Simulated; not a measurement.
# IrTe2Ga2CdS4, PBE: a self-consistent calculation at fixed positions

Program: an electronic-structure code (development build), plane waves with its own PAW datasets. The cell is a stack of two films. It was generated, and needn't be a real material.

## Input

Lengths are in Å, energies in eV and positions fractional. Keys for the starting density, mixing and convergence are left out.

```yaml
crystal:
  lattice:
    - [6.162193, -0.011797, 0.073421]
    - [0.01045, -5.54941, 0.035215]
    - [0.084707, -0.045865, 7.171394]
  atoms:
    - { symbol: Ir, position: [0.647837, 0.574067, 0.155618] }
    - { symbol: Te, position: [0.979509, 0.814053, 0.144205] }
    - { symbol: Te, position: [0.300991, 0.300352, 0.157015] }
    - { symbol: Ga, position: [0.190251, 0.906107, 0.713552] }
    - { symbol: Ga, position: [0.682488, 0.924394, 0.372966] }
    - { symbol: Cd, position: [0.684985, 0.422004, 0.711578] }
    - { symbol: S, position: [0.954569, 0.673804, 0.52591] }
    - { symbol: S, position: [0.927679, 0.146407, 0.885891] }
    - { symbol: S, position: [0.406834, 0.142661, 0.529603] }
    - { symbol: S, position: [0.433077, 0.678416, 0.89444] }
kpoints:
  mp_grid: { grid: [3, 3, 3], shift: [0.0, 0.0, 0.5] }
magnetization:
  spin_polarized: false
scf:
  occupations: { method: fermi_dirac }
  lower_state_search: "off"
hamiltonian:
  pseudopotentials: { kind: paw }
  xc: pbe
basis:
  ecutwfc: 420
```

## Result

- Free energy: -45323.3775 eV per cell, -4532.3377 eV per atom (its zero depends on the PAW datasets)
- Energy extrapolated to zero smearing: -45323.3103 eV per cell
- Valence electrons: 119
- k-points at the start of the run: 14
- Spin: not polarised

Electrons near each atom are the smooth valence density's integral over a sphere (radii in Å: Ir 1.40, Te 1.40, Ga 1.40, Cd 1.40, S 1.32). The spheres may overlap, only waves up to 11 Å⁻¹ are summed, and the values aren't ionic charges.

| Atom | Electrons |
|---|---|
| Ir 1 | 16.05 |
| Te 2 | 14.20 |
| Te 3 | 13.98 |
| Ga 4 | 12.14 |
| Ga 5 | 12.11 |
| Cd 6 | 18.78 |
| S 7 | 5.33 |
| S 8 | 5.29 |
| S 9 | 5.32 |
| S 10 | 5.39 |

Long-wave Fourier components of the smooth valence density, as its integral over the cell times exp(-iG·r), in electrons:

| h k l | d, Å | Re | Im |
|---|---|---|---|
| 0 0 1 | 7.169 | 7.70 | -6.62 |
| 1 0 0 | 6.161 | -6.65 | 15.6 |
| 0 1 0 | 5.549 | -6.12 | 10.4 |
| 1 0 1 | 4.728 | 6.49 | -5.46 |
| 1 0 -1 | 4.619 | 1.41 | -7.62 |
| 0 1 1 | 4.415 | -1.84 | -1.40 |
| 0 1 -1 | 4.362 | -20.0 | 3.06 |
| 1 1 0 | 4.130 | 8.69 | -3.85 |
| 1 -1 0 | 4.116 | 25.7 | -31.1 |
| 1 1 1 | 3.619 | 33.2 | 27.0 |
| 0 0 2 | 3.585 | -26.0 | -28.1 |
| 1 -1 1 | 3.579 | 33.0 | -23.0 |
| 1 -1 -1 | 3.560 | 0.66 | 26.9 |
| 1 1 -1 | 3.541 | -15.9 | -33.8 |

This state isn't known to be the ground state.
